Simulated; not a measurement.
# O8Zn2Lu2, LDA: a self-consistent calculation at fixed positions

Program: an electronic-structure code (development build), plane waves with its own PAW datasets. The cell is a known structure type with other elements put in, at an estimated volume. It was generated, and needn't be a real material.

## Input

Lengths are in Å, energies in eV and positions fractional. Keys for the starting density, mixing and convergence are left out.

```yaml
crystal:
  lattice:
    - [5.184025, 0.0, 0.0]
    - [0.0, 5.36606, 0.0]
    - [-0.530423, 0.0, 4.979761]
  atoms:
    - { symbol: O, position: [0.0995, 0.0844, 0.2505] }
    - { symbol: O, position: [0.4005, 0.0844, 0.7495] }
    - { symbol: O, position: [0.9005, 0.9156, 0.7495] }
    - { symbol: O, position: [0.5995, 0.9156, 0.2505] }
    - { symbol: O, position: [0.5018, 0.433, 0.2704] }
    - { symbol: O, position: [0.9982, 0.433, 0.7296] }
    - { symbol: O, position: [0.4982, 0.567, 0.7296] }
    - { symbol: O, position: [0.0018, 0.567, 0.2704] }
    - { symbol: Zn, position: [0.25, 0.3038, 0.0] }
    - { symbol: Zn, position: [0.75, 0.6962, 0.0] }
    - { symbol: Lu, position: [0.25, 0.7681, 0.5] }
    - { symbol: Lu, position: [0.75, 0.2319, 0.5] }
kpoints:
  mp_grid: { grid: [4, 4, 4], shift: [0.0, 0.5, 0.5] }
magnetization:
  spin_polarized: false
scf:
  occupations: { method: fermi_dirac, width: 0.0118 }
  lower_state_search: "off"
hamiltonian:
  pseudopotentials: { kind: paw }
  xc: lda
basis:
  ecutwfc: 420
```

## Result

- Free energy: -39915.5480 eV per cell, -3326.2957 eV per atom (its zero depends on the PAW datasets)
- Energy extrapolated to zero smearing: -39915.5435 eV per cell
- Valence electrons: 122
- k-points at the start of the run: 16
- Spin: not polarised

Electrons near each atom are the smooth valence density's integral over a sphere (radii in Å: O 0.95, Zn 1.40, Lu 1.40). The spheres may overlap, only waves up to 11 Å⁻¹ are summed, and the values aren't ionic charges.

| Atom | Electrons |
|---|---|
| O 1 | 5.47 |
| O 2 | 5.47 |
| O 3 | 5.47 |
| O 4 | 5.47 |
| O 5 | 5.61 |
| O 6 | 5.61 |
| O 7 | 5.61 |
| O 8 | 5.61 |
| Zn 9 | 12.02 |
| Zn 10 | 12.02 |
| Lu 11 | 23.50 |
| Lu 12 | 23.50 |

Long-wave Fourier components of the smooth valence density, as its integral over the cell times exp(-iG·r), in electrons:

| h k l | d, Å | Re | Im |
|---|---|---|---|
| 0 1 0 | 5.366 | -3.06 | 0.00 |
| 0 0 1 | 4.980 | -24.9 | 0.00 |
| 1 1 0 | 3.717 | 14.9 | 0.00 |
| 1 -1 0 | 3.717 | -14.9 | 0.00 |
| 0 1 1 | 3.650 | -8.11 | 0.00 |
| 0 1 -1 | 3.650 | -8.11 | 0.00 |
| 1 1 -1 | 3.094 | -50.8 | 0.00 |
| 1 -1 -1 | 3.094 | 50.8 | 0.00 |
| 1 1 1 | 2.876 | -48.7 | 0.00 |
| 1 -1 1 | 2.876 | 48.7 | 0.00 |
| 0 2 0 | 2.683 | -24.6 | 0.00 |
| 2 0 0 | 2.577 | -25.8 | 0.00 |
| 0 0 2 | 2.490 | 15.4 | 0.00 |
| 2 0 -1 | 2.395 | 27.4 | 0.00 |

This state isn't known to be the ground state.
